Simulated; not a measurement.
# Bi2TmIO4, PBE: a self-consistent calculation at fixed positions

Program: an electronic-structure code (development build), plane waves with its own PAW datasets. The cell is a known structure type with other elements put in, then strained and with its atoms displaced. It was generated, and needn't be a real material.

## Input

Lengths are in Å, energies in eV and positions fractional. Keys for the starting density, mixing and convergence are left out.

```yaml
crystal:
  lattice:
    - [3.802008, 0.01471, 0.118379]
    - [0.01471, 3.714209, -0.019773]
    - [0.290109, -0.048457, 9.247964]
  atoms:
    - { symbol: Bi, position: [0.5095, 0.499439, 0.740964] }
    - { symbol: Bi, position: [0.495046, 0.50205, 0.259469] }
    - { symbol: Tm, position: [0.986019, 0.019374, 0.00638] }
    - { symbol: I, position: [0.998296, 0.993349, 0.500764] }
    - { symbol: O, position: [0.512014, 0.985999, 0.867558] }
    - { symbol: O, position: [0.993935, 0.508345, 0.854132] }
    - { symbol: O, position: [0.500609, 0.995485, 0.138047] }
    - { symbol: O, position: [0.003539, 0.505724, 0.145398] }
kpoints:
  mp_grid: { grid: [5, 5, 2], shift: [0.0, 0.5, 0.0] }
magnetization:
  spin_polarized: false
scf:
  occupations: { method: fermi_dirac }
  lower_state_search: "off"
hamiltonian:
  pseudopotentials: { kind: paw }
  xc: pbe
basis:
  ecutwfc: 420
```

## Result

- Free energy: -47489.7967 eV per cell, -5936.2246 eV per atom (its zero depends on the PAW datasets)
- Energy extrapolated to zero smearing: -47489.5733 eV per cell
- Valence electrons: 94
- k-points at the start of the run: 26
- Spin: not polarised

Electrons near each atom are the smooth valence density's integral over a sphere (radii in Å: Bi 1.40, Tm 1.40, I 1.40, O 0.95). The spheres may overlap, only waves up to 11 Å⁻¹ are summed, and the values aren't ionic charges.

| Atom | Electrons |
|---|---|
| Bi 1 | 12.91 |
| Bi 2 | 12.91 |
| Tm 3 | 21.15 |
| I 4 | 15.17 |
| O 5 | 5.74 |
| O 6 | 5.74 |
| O 7 | 5.78 |
| O 8 | 5.77 |

Long-wave Fourier components of the smooth valence density, as its integral over the cell times exp(-iG·r), in electrons:

| h k l | d, Å | Re | Im |
|---|---|---|---|
| 0 0 1 | 9.234 | 19.1 | -0.90 |
| 0 0 2 | 4.617 | 6.48 | -1.53 |
| 1 0 0 | 3.796 | 10.5 | 2.43 |
| 0 1 0 | 3.714 | 10.3 | -0.52 |
| 1 0 1 | 3.591 | 4.97 | 1.19 |
| 0 1 -1 | 3.459 | 7.37 | -1.12 |
| 1 0 -1 | 3.436 | 7.50 | 2.13 |
| 0 1 1 | 3.433 | 6.96 | -2.63 |
| 0 0 3 | 3.078 | -7.73 | -1.41 |
| 1 0 2 | 3.027 | 40.1 | -0.23 |
| 0 1 -2 | 2.909 | 41.9 | -0.34 |
| 0 1 2 | 2.879 | 40.5 | -2.97 |
| 1 0 -2 | 2.846 | 38.8 | 2.55 |
| 1 1 0 | 2.666 | 20.7 | -0.12 |

This state isn't known to be the ground state.
